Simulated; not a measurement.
# Ni4S4Tl2, r2SCAN: a self-consistent calculation at fixed positions

Program: an electronic-structure code (development build), plane waves with its own PAW datasets. The cell matches entry 1538745 of the Crystallography Open Database, at 0.992 times its volume per atom.

## Input

Lengths are in Å, energies in eV and positions fractional. Keys for the starting density, mixing and convergence are left out.

```yaml
crystal:
  lattice:
    - [0.0, 0.0, 12.73618279]
    - [-3.78195812, 3.78195812, 0.0]
    - [1.89097906, 1.89097906, -6.3680914]
  atoms:
    - { symbol: Ni, position: [0.0, 0.75, 0.5] }
    - { symbol: Ni, position: [0.5, 0.25, 0.5] }
    - { symbol: Ni, position: [0.0, 0.25, 0.5] }
    - { symbol: Ni, position: [0.5, 0.75, 0.5] }
    - { symbol: S, position: [0.36, 0.0, 0.0] }
    - { symbol: S, position: [0.86, 0.5, 0.0] }
    - { symbol: S, position: [0.14, 0.5, 0.0] }
    - { symbol: S, position: [0.64, 0.0, 0.0] }
    - { symbol: Tl, position: [0.0, 0.0, 0.0] }
    - { symbol: Tl, position: [0.5, 0.5, 0.0] }
kpoints:
  mp_grid: { grid: [4, 4, 7], shift: [0.0, 0.0, 0.0] }
magnetization:
  spin_polarized: true
scf:
  occupations: { method: cold, width: 0.0109 }
hamiltonian:
  pseudopotentials: { kind: paw }
  xc: r2scan
basis:
  ecutwfc: 500
```

## Result

- Free energy: -49925.0237 eV per cell, -4992.5024 eV per atom (its zero depends on the PAW datasets)
- Energy extrapolated to zero smearing: -49925.0237 eV per cell
- Valence electrons: 122
- k-points at the start of the run: 45
- Spin: collinear
- Total spin moment of the cell: about 5.8 μB

Electrons near each atom are the smooth valence density's integral over a sphere (radii in Å: Ni 1.38, S 1.32, Tl 1.40). The spheres may overlap, only waves up to 11 Å⁻¹ are summed, and the values aren't ionic charges. The spin moments are the program's own, from other spheres that don't overlap.

| Atom | Electrons | Spin moment, μB |
|---|---|---|
| Ni 1 | 17.70 | 1.13 |
| Ni 2 | 17.70 | 1.13 |
| Ni 3 | 17.70 | 1.13 |
| Ni 4 | 17.70 | 1.13 |
| S 5 | 5.42 | 0.25 |
| S 6 | 5.42 | 0.25 |
| S 7 | 5.42 | 0.25 |
| S 8 | 5.42 | 0.25 |
| Tl 9 | 11.21 | 0.03 |
| Tl 10 | 11.21 | 0.03 |

Long-wave Fourier components of the smooth valence density, as its integral over the cell times exp(-iG·r), in electrons:

| h k l | d, Å | Re | Im |
|---|---|---|---|
| 2 0 -1 | 6.368 | -48.7 | 0.00 |
| 1 1 0 | 3.626 | 7.70 | 0.00 |
| 1 -1 0 | 3.626 | 7.70 | 0.00 |
| 1 1 -1 | 3.626 | 7.71 | 0.00 |
| 1 -1 -1 | 3.626 | 7.71 | 0.00 |
| 4 0 -2 | 3.184 | 59.7 | 0.00 |
| 3 1 -2 | 2.824 | 21.1 | 0.00 |
| 3 1 -1 | 2.824 | 21.1 | 0.00 |
| 3 -1 -2 | 2.824 | 21.1 | 0.00 |
| 3 -1 -1 | 2.824 | 21.1 | 0.00 |
| 0 0 1 | 2.674 | -30.7 | 0.00 |
| 0 2 0 | 2.674 | -30.7 | 0.00 |
| 2 0 0 | 2.466 | 58.5 | 0.00 |
| 2 0 -2 | 2.466 | 58.5 | 0.00 |

This state isn't known to be the ground state.
